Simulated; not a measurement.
# Pr2Fe2B2As2, PBE: a self-consistent calculation at fixed positions

Program: an electronic-structure code (development build), plane waves with its own PAW datasets. The cell is a known structure type with other elements put in, then strained and with its atoms displaced. It was generated, and needn't be a real material.

## Input

Lengths are in Å, energies in eV and positions fractional. Keys for the starting density, mixing and convergence are left out.

```yaml
crystal:
  lattice:
    - [4.022194, 0.003261, 0.009628]
    - [0.003261, 3.97118, 0.001105]
    - [0.020766, 0.002382, 8.847987]
  atoms:
    - { symbol: Pr, position: [0.247792, 0.23837, 0.157655] }
    - { symbol: Pr, position: [0.764524, 0.806287, 0.863179] }
    - { symbol: Fe, position: [0.721133, 0.194951, 0.492804] }
    - { symbol: Fe, position: [0.247734, 0.735016, 0.507063] }
    - { symbol: B, position: [0.769648, 0.26064, 0.025966] }
    - { symbol: B, position: [0.231043, 0.740652, 0.003566] }
    - { symbol: As, position: [0.244082, 0.348253, 0.637069] }
    - { symbol: As, position: [0.765881, 0.748232, 0.360022] }
kpoints:
  mp_grid: { grid: [5, 5, 2], shift: [0.5, 0.5, 0.0] }
magnetization:
  spin_polarized: false
scf:
  occupations: { method: fermi_dirac }
  lower_state_search: "off"
hamiltonian:
  pseudopotentials: { kind: paw }
  xc: pbe
basis:
  ecutwfc: 420
```

## Result

- Free energy: -32851.1815 eV per cell, -4106.3977 eV per atom (its zero depends on the PAW datasets)
- Energy extrapolated to zero smearing: -32850.8908 eV per cell
- Valence electrons: 94
- k-points at the start of the run: 26
- Spin: not polarised

Electrons near each atom are the smooth valence density's integral over a sphere (radii in Å: Pr 1.40, Fe 1.40, B 1.15, As 1.40). The spheres may overlap, only waves up to 11 Å⁻¹ are summed, and the values aren't ionic charges.

| Atom | Electrons |
|---|---|
| Pr 1 | 10.71 |
| Pr 2 | 10.65 |
| Fe 3 | 15.97 |
| Fe 4 | 16.41 |
| B 5 | 2.81 |
| B 6 | 2.76 |
| As 7 | 14.75 |
| As 8 | 14.42 |

Long-wave Fourier components of the smooth valence density, as its integral over the cell times exp(-iG·r), in electrons:

| h k l | d, Å | Re | Im |
|---|---|---|---|
| 0 0 1 | 8.848 | -29.4 | -1.63 |
| 0 0 2 | 4.424 | 22.7 | -0.29 |
| 1 0 0 | 4.022 | 0.77 | -0.32 |
| 0 1 0 | 3.971 | -0.68 | 2.42 |
| 1 0 1 | 3.668 | 9.39 | 1.04 |
| 1 0 -1 | 3.655 | -5.24 | 1.16 |
| 0 1 1 | 3.624 | 6.26 | -5.07 |
| 0 1 -1 | 3.622 | -0.39 | 2.19 |
| 1 0 2 | 2.983 | -33.7 | 1.53 |
| 1 0 -2 | 2.969 | 29.8 | -0.01 |
| 0 1 2 | 2.956 | -23.0 | 9.07 |
| 0 1 -2 | 2.954 | 29.3 | -6.07 |
| 0 0 3 | 2.949 | -12.6 | 1.72 |
| 1 1 0 | 2.828 | -4.26 | 14.8 |

This state isn't known to be the ground state.
